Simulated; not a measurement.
# Rb7O14, a composed functional: a self-consistent calculation at fixed positions

Program: an electronic-structure code (development build), plane waves with its own PAW datasets. The cell is a slab in vacuum. It was generated, and needn't be a real material.

## Input

Lengths are in Å, energies in eV and positions fractional. Keys for the starting density, mixing and convergence are left out.

```yaml
crystal:
  lattice:
    - [4.240312, 0.0, 0.0]
    - [-0.047152, 4.279816, 0.0]
    - [0.0, 0.0, 41.30269051]
  atoms:
    - { symbol: Rb, position: [0.036528, 0.033928, 0.20579773] }
    - { symbol: Rb, position: [0.567057, 0.529206, 0.28983983] }
    - { symbol: Rb, position: [0.09811, 0.00437, 0.37733357] }
    - { symbol: Rb, position: [0.627986, 0.4972, 0.46451071] }
    - { symbol: Rb, position: [0.149662, 0.986489, 0.55125458] }
    - { symbol: Rb, position: [0.648876, 0.450578, 0.63646954] }
    - { symbol: Rb, position: [0.183953, 0.953328, 0.72276211] }
    - { symbol: O, position: [0.555049, 0.550253, 0.220796] }
    - { symbol: O, position: [0.080167, 0.006154, 0.30792509] }
    - { symbol: O, position: [0.611892, 0.530181, 0.39347466] }
    - { symbol: O, position: [0.13431, 0.987331, 0.48047935] }
    - { symbol: O, position: [0.651536, 0.486142, 0.56591995] }
    - { symbol: O, position: [0.157765, 0.964018, 0.65523431] }
    - { symbol: O, position: [0.69207, 0.437453, 0.73957241] }
    - { symbol: O, position: [0.060803, 0.026795, 0.27555884] }
    - { symbol: O, position: [0.596365, 0.521728, 0.36106379] }
    - { symbol: O, position: [0.112629, 0.999564, 0.44671545] }
    - { symbol: O, position: [0.62011, 0.490979, 0.53415342] }
    - { symbol: O, position: [0.154685, 0.973388, 0.6210114] }
    - { symbol: O, position: [0.696203, 0.441827, 0.70650948] }
    - { symbol: O, position: [0.202156, 0.93963, 0.79420227] }
kpoints:
  mp_grid: { grid: [4, 4, 1], shift: [0.5, 0.5, 0.0] }
magnetization:
  spin_polarized: false
scf:
  occupations: { method: fermi_dirac }
  lower_state_search: "off"
hamiltonian:
  pseudopotentials: { kind: paw }
  xc: { exchange: { pbe: 0.86, rpw86: 0.14 }, correlation: lyp }
efield:
  axis: 3
  dipole_correction: true
basis:
  ecutwfc: 420
```

## Result

- Free energy: -30847.9111 eV per cell, -1468.9481 eV per atom (its zero depends on the PAW datasets)
- Energy extrapolated to zero smearing: -30847.1304 eV per cell
- Valence electrons: 147
- k-points at the start of the run: 8
- Spin: not polarised

Electrons near each atom are the smooth valence density's integral over a sphere (radii in Å: Rb 1.40, O 0.95). The spheres may overlap, only waves up to 11 Å⁻¹ are summed, and the values aren't ionic charges.

| Atom | Electrons |
|---|---|
| Rb 1 | 7.43 |
| Rb 2 | 7.45 |
| Rb 3 | 7.44 |
| Rb 4 | 7.44 |
| Rb 5 | 7.44 |
| Rb 6 | 7.44 |
| Rb 7 | 7.44 |
| O 8 | 5.33 |
| O 9 | 5.69 |
| O 10 | 5.70 |
| O 11 | 5.61 |
| O 12 | 5.75 |
| O 13 | 5.58 |
| O 14 | 5.58 |
| O 15 | 5.69 |
| O 16 | 5.70 |
| O 17 | 5.60 |
| O 18 | 5.75 |
| O 19 | 5.59 |
| O 20 | 5.64 |
| O 21 | 5.08 |

Long-wave Fourier components of the smooth valence density, as the integral over the cell of the density times exp(-iG·r), in electrons:

| h k l | d, Å | Re | Im |
|---|---|---|---|
| 0 0 1 | 41.303 | -72.3 | -5.23 |
| 0 0 2 | 20.651 | -23.0 | -3.22 |
| 0 0 3 | 13.768 | 12.9 | 3.45 |
| 0 0 4 | 10.326 | 15.6 | 5.32 |
| 0 0 5 | 8.261 | 0.81 | -0.32 |
| 0 0 6 | 6.884 | -6.54 | -6.05 |
| 0 0 7 | 5.900 | -3.06 | -2.56 |
| 0 0 8 | 5.163 | -0.34 | 3.69 |
| 0 0 9 | 4.589 | -2.58 | 7.02 |
| 0 1 0 | 4.280 | 6.10 | 2.08 |
| 0 1 1 | 4.257 | 3.09 | -0.32 |
| 0 1 -1 | 4.257 | -0.20 | -0.76 |
| 1 0 0 | 4.240 | 3.73 | -3.11 |
| 1 0 1 | 4.218 | 3.58 | -2.50 |

This state isn't known to be the ground state.
